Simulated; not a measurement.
# Cd2Pd6O8, a composed functional: a self-consistent calculation at fixed positions

Program: an electronic-structure code (development build), plane waves with its own PAW datasets. The cell is strained, with displaced atoms. It was generated, and needn't be a real material.

## Input

Lengths are in Å, energies in eV and positions fractional. Keys for the starting density, mixing and convergence are left out.

```yaml
crystal:
  lattice:
    - [5.677585, -0.036051, -0.012336]
    - [-0.036051, 5.730156, -0.022716]
    - [-0.012336, -0.022716, 5.704418]
  atoms:
    - { symbol: Cd, position: [0.008373, 0.982715, 0.999631] }
    - { symbol: Cd, position: [0.504523, 0.485805, 0.499199] }
    - { symbol: Pd, position: [0.246757, 0.993466, 0.487296] }
    - { symbol: Pd, position: [0.503496, 0.758316, 0.981946] }
    - { symbol: Pd, position: [0.753969, 0.981142, 0.54297] }
    - { symbol: Pd, position: [0.468049, 0.273443, 0.98624] }
    - { symbol: Pd, position: [0.987606, 0.514361, 0.76145] }
    - { symbol: Pd, position: [0.011745, 0.497765, 0.236863] }
    - { symbol: O, position: [0.248478, 0.258008, 0.27033] }
    - { symbol: O, position: [0.245854, 0.758563, 0.748217] }
    - { symbol: O, position: [0.769796, 0.742315, 0.258592] }
    - { symbol: O, position: [0.741763, 0.236116, 0.767141] }
    - { symbol: O, position: [0.743679, 0.755358, 0.7164] }
    - { symbol: O, position: [0.754239, 0.258271, 0.253189] }
    - { symbol: O, position: [0.260699, 0.234563, 0.751287] }
    - { symbol: O, position: [0.2465, 0.753268, 0.262328] }
kpoints:
  mp_grid: { grid: [3, 3, 3], shift: [0.5, 0.0, 0.5] }
magnetization:
  spin_polarized: false
scf:
  occupations: { method: fermi_dirac, width: 0.0152 }
  lower_state_search: "off"
hamiltonian:
  pseudopotentials: { kind: paw }
  xc: { exchange: slater, correlation: vwn5 }
basis:
  ecutwfc: 420
```

## Result

- Free energy: -61736.5108 eV per cell, -3858.5319 eV per atom (its zero depends on the PAW datasets)
- Energy extrapolated to zero smearing: -61736.5098 eV per cell
- Valence electrons: 196
- k-points at the start of the run: 14
- Spin: not polarised

Electrons near each atom are the smooth valence density's integral over a sphere (radii in Å: Cd 1.40, Pd 1.40, O 0.95). The spheres may overlap, only waves up to 11 Å⁻¹ are summed, and the values aren't ionic charges.

| Atom | Electrons |
|---|---|
| Cd 1 | 18.64 |
| Cd 2 | 18.66 |
| Pd 3 | 17.91 |
| Pd 4 | 17.49 |
| Pd 5 | 18.39 |
| Pd 6 | 17.89 |
| Pd 7 | 17.53 |
| Pd 8 | 17.89 |
| O 9 | 5.70 |
| O 10 | 5.66 |
| O 11 | 5.59 |
| O 12 | 5.65 |
| O 13 | 5.96 |
| O 14 | 5.55 |
| O 15 | 5.72 |
| O 16 | 5.69 |

Long-wave Fourier components of the smooth valence density, as its integral over the cell times exp(-iG·r), in electrons:

| h k l | d, Å | Re | Im |
|---|---|---|---|
| 0 1 0 | 5.730 | -0.85 | 4.19 |
| 0 0 1 | 5.704 | 0.80 | 5.86 |
| 1 0 0 | 5.677 | 1.21 | -3.16 |
| 0 1 -1 | 4.059 | 2.89 | -5.07 |
| 1 -1 0 | 4.059 | 9.35 | -6.37 |
| 1 0 -1 | 4.033 | 11.9 | 1.02 |
| 0 1 1 | 4.026 | -1.35 | 4.15 |
| 1 0 1 | 4.015 | -0.90 | -7.14 |
| 1 1 0 | 4.008 | 1.41 | 3.34 |
| 1 -1 1 | 3.311 | -3.10 | 1.41 |
| 1 -1 -1 | 3.303 | 0.30 | -0.28 |
| 1 1 -1 | 3.293 | 2.11 | 1.14 |
| 1 1 1 | 3.266 | -4.82 | -0.05 |
| 0 2 0 | 2.865 | 14.4 | 11.1 |

This state isn't known to be the ground state.
